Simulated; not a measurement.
# Tl2Pd2Sr, ωPBEh: a self-consistent calculation at fixed positions

Program: an electronic-structure code (development build), plane waves with its own PAW datasets. The cell is a known structure type with other elements put in, at an estimated volume. It was generated, and needn't be a real material.

## Input

Lengths are in Å, energies in eV and positions fractional. Keys for the starting density, mixing and convergence are left out.

```yaml
crystal:
  lattice:
    - [0.0, 4.628609, 0.0]
    - [4.628609, 0.0, 0.0]
    - [2.314304, 2.314304, -5.303637]
  atoms:
    - { symbol: Tl, position: [0.386, 0.386, 0.228] }
    - { symbol: Tl, position: [0.614, 0.614, 0.772] }
    - { symbol: Pd, position: [0.75, 0.25, 0.5] }
    - { symbol: Pd, position: [0.25, 0.75, 0.5] }
    - { symbol: Sr, position: [0.0, 0.0, 0.0] }
kpoints:
  mp_grid: { grid: [3, 3, 2], shift: [0, 0, 0] }
magnetization:
  spin_polarized: false
scf:
  occupations: { method: fermi_dirac }
hamiltonian:
  pseudopotentials: { kind: paw }
  xc: wpbeh
basis:
  ecutwfc: 420
```

## Result

The hybrid ran on the mesh above. Its free energy and density were then corrected to a 4×4×4 mesh, by adding the change that a PBE run showed between the two meshes.

- Free energy: -40364.2233 eV per cell, -8072.8447 eV per atom (its zero depends on the PAW datasets)
- Valence electrons: 72
- k-points at the start of the run: 8
- Spin: not polarised

Electrons near each atom are the smooth valence density's integral over a sphere (radii in Å: Tl 1.40, Pd 1.40, Sr 1.40). The spheres may overlap, only waves up to 11 Å⁻¹ are summed, and the values aren't ionic charges.

| Atom | Electrons |
|---|---|
| Tl 1 | 11.62 |
| Tl 2 | 11.62 |
| Pd 3 | 17.33 |
| Pd 4 | 17.33 |
| Sr 5 | 8.00 |

Long-wave Fourier components of the smooth valence density, as its integral over the cell times exp(-iG·r), in electrons:

| h k l | d, Å | Re | Im |
|---|---|---|---|
| 0 0 1 | 5.304 | -21.0 | 0.00 |
| 0 1 0 | 4.242 | -7.56 | 0.00 |
| 0 1 1 | 4.242 | -7.55 | 0.00 |
| 1 0 0 | 4.242 | -7.56 | 0.00 |
| 1 0 1 | 4.242 | -7.55 | 0.00 |
| 1 -1 0 | 3.273 | -4.86 | 0.00 |
| 1 1 1 | 3.273 | -4.89 | 0.00 |
| 0 1 2 | 2.810 | 11.1 | 0.00 |
| 0 1 -1 | 2.810 | 11.1 | 0.00 |
| 1 0 2 | 2.810 | 11.1 | 0.00 |
| 1 0 -1 | 2.810 | 11.1 | 0.00 |
| 1 1 2 | 2.785 | 27.9 | 0.00 |
| 1 -1 1 | 2.785 | 27.9 | 0.00 |
| 1 1 0 | 2.785 | 27.9 | 0.00 |

This state isn't known to be the ground state.
